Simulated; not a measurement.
# Na6Al2P4, r2SCAN: a self-consistent calculation at fixed positions

Program: an electronic-structure code (development build), plane waves with its own PAW datasets. The cell is strained, with displaced atoms. It was generated, and needn't be a real material.

## Input

Lengths are in Å, energies in eV and positions fractional. Keys for the starting density, mixing and convergence are left out.

```yaml
crystal:
  lattice:
    - [0.099236, 0.025496, 6.16462]
    - [6.715298, 0.010515, 0.110601]
    - [3.318273, 6.474413, -2.999332]
  atoms:
    - { symbol: Na, position: [0.226583, 0.478141, 0.011571] }
    - { symbol: Na, position: [0.716194, 0.527001, 0.978166] }
    - { symbol: Al, position: [0.25577, 0.001328, 0.993986] }
    - { symbol: Al, position: [0.779204, 0.004944, 0.005746] }
    - { symbol: P, position: [0.092494, 0.095619, 0.208627] }
    - { symbol: P, position: [0.891036, 0.920586, 0.798179] }
    - { symbol: P, position: [0.415031, 0.281851, 0.812062] }
    - { symbol: P, position: [0.628217, 0.708872, 0.192525] }
    - { symbol: Na, position: [0.324658, 0.990757, 0.600888] }
    - { symbol: Na, position: [0.717683, 0.996772, 0.412883] }
    - { symbol: Na, position: [0.180168, 0.632325, 0.375904] }
    - { symbol: Na, position: [0.81263, 0.351877, 0.643248] }
kpoints:
  mp_grid: { grid: [3, 3, 3], shift: [0.0, 0.5, 0.5] }
magnetization:
  spin_polarized: false
scf:
  occupations: { method: fermi_dirac }
  lower_state_search: "off"
hamiltonian:
  pseudopotentials: { kind: paw }
  xc: r2scan
basis:
  ecutwfc: 500
```

## Result

- Free energy: -13056.1174 eV per cell, -1088.0098 eV per atom (its zero depends on the PAW datasets)
- Energy extrapolated to zero smearing: -13056.1174 eV per cell
- Valence electrons: 80
- k-points at the start of the run: 14
- Spin: not polarised

Electrons near each atom are the smooth valence density's integral over a sphere (radii in Å: Na 1.40, Al 1.40, P 1.39). The spheres may overlap, only waves up to 11 Å⁻¹ are summed, and the values aren't ionic charges.

| Atom | Electrons |
|---|---|
| Na 1 | 8.32 |
| Na 2 | 8.37 |
| Al 3 | 2.21 |
| Al 4 | 2.54 |
| P 5 | 4.64 |
| P 6 | 4.71 |
| P 7 | 4.62 |
| P 8 | 4.56 |
| Na 9 | 8.28 |
| Na 10 | 8.27 |
| Na 11 | 8.27 |
| Na 12 | 8.32 |

Long-wave Fourier components of the smooth valence density, as the integral over the cell of the density times exp(-iG·r), in electrons:

| h k l | d, Å | Re | Im |
|---|---|---|---|
| 0 0 1 | 6.482 | 1.46 | 1.64 |
| 0 1 1 | 5.968 | -5.08 | -0.17 |
| 0 1 0 | 5.954 | -1.11 | -0.12 |
| 1 0 0 | 5.583 | 1.21 | 1.92 |
| 1 0 -1 | 5.547 | 3.18 | 2.36 |
| 1 1 0 | 4.615 | 0.21 | 0.94 |
| 1 -1 -1 | 4.468 | 4.94 | 1.46 |
| 1 1 1 | 3.774 | 6.38 | -0.75 |
| 1 1 -1 | 3.745 | -11.2 | -2.29 |
| 1 -1 0 | 3.686 | -6.22 | 1.62 |
| 1 -1 -2 | 3.671 | 5.74 | -0.32 |
| 0 1 2 | 3.638 | -18.0 | 0.24 |
| 0 1 -1 | 3.628 | -27.3 | -0.93 |
| 1 0 1 | 3.552 | -4.31 | -2.16 |

This state isn't known to be the ground state.
